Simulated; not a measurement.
# Sm2Cs2Se6Zn2, r2SCAN: a self-consistent calculation at fixed positions

Program: an electronic-structure code (development build), plane waves with its own PAW datasets. The cell matches entry 4317670 of the Crystallography Open Database, at 0.963 times its volume per atom.

## Input

Lengths are in Å, energies in eV and positions fractional. Keys for the starting density, mixing and convergence are left out.

```yaml
crystal:
  lattice:
    - [2.07019008, 7.77672692, 0.0]
    - [2.07019008, -7.77672692, 0.0]
    - [0.0, 0.0, -10.96136892]
  atoms:
    - { symbol: Sm, position: [0.0, 0.0, 0.0] }
    - { symbol: Sm, position: [0.0, 0.0, 0.5] }
    - { symbol: Cs, position: [0.74053, 0.25947, 0.75] }
    - { symbol: Cs, position: [0.25947, 0.74053, 0.25] }
    - { symbol: Se, position: [0.37981, 0.62019, 0.93795] }
    - { symbol: Se, position: [0.62019, 0.37981, 0.43795] }
    - { symbol: Se, position: [0.62019, 0.37981, 0.06205] }
    - { symbol: Se, position: [0.37981, 0.62019, 0.56205] }
    - { symbol: Se, position: [0.05473, 0.94527, 0.75] }
    - { symbol: Se, position: [0.94527, 0.05473, 0.25] }
    - { symbol: Zn, position: [0.45985, 0.54015, 0.75] }
    - { symbol: Zn, position: [0.54015, 0.45985, 0.25] }
kpoints:
  mp_grid: { grid: [5, 5, 2], shift: [0.5, 0.5, 0.5] }
magnetization:
  spin_polarized: false
scf:
  occupations: { method: gaussian, width: 0.0108 }
hamiltonian:
  pseudopotentials: { kind: paw }
  xc: r2scan
basis:
  ecutwfc: 500
```

## Result

- Free energy: -67416.9408 eV per cell, -5618.0784 eV per atom (its zero depends on the PAW datasets)
- Energy extrapolated to zero smearing: -67416.9405 eV per cell
- Valence electrons: 170
- k-points at the start of the run: 25 (the crystal's symmetry wasn't imposed)
- Spin: not polarised

Electrons near each atom are the smooth valence density's integral over a sphere (radii in Å: Sm 1.40, Cs 1.40, Se 1.40, Zn 1.40). The spheres may overlap, only waves up to 11 Å⁻¹ are summed, and the values aren't ionic charges.

| Atom | Electrons |
|---|---|
| Sm 1 | 13.64 |
| Sm 2 | 13.64 |
| Cs 3 | 6.68 |
| Cs 4 | 6.68 |
| Se 5 | 15.14 |
| Se 6 | 15.14 |
| Se 7 | 15.14 |
| Se 8 | 15.14 |
| Se 9 | 15.18 |
| Se 10 | 15.18 |
| Zn 11 | 11.38 |
| Zn 12 | 11.38 |

Long-wave Fourier components of the smooth valence density, as its integral over the cell times exp(-iG·r), in electrons:

| h k l | d, Å | Re | Im |
|---|---|---|---|
| 1 -1 0 | 7.777 | 60.2 | 0.00 |
| 1 -1 1 | 6.343 | -12.6 | 0.00 |
| 1 -1 -1 | 6.343 | 12.6 | 0.00 |
| 0 0 2 | 5.481 | 4.25 | 0.00 |
| 1 -1 2 | 4.480 | -2.07 | 0.00 |
| 1 -1 -2 | 4.480 | -2.08 | 0.00 |
| 0 1 0 | 4.001 | -10.6 | 0.00 |
| 1 0 0 | 4.001 | -10.6 | 0.00 |
| 2 -2 0 | 3.888 | -5.16 | 0.00 |
| 0 1 1 | 3.759 | -17.4 | 0.00 |
| 0 1 -1 | 3.759 | 17.4 | 0.00 |
| 1 0 1 | 3.759 | 17.4 | 0.00 |
| 1 0 -1 | 3.759 | -17.4 | 0.00 |
| 2 -2 1 | 3.665 | 4.21 | 0.00 |

This state isn't known to be the ground state.
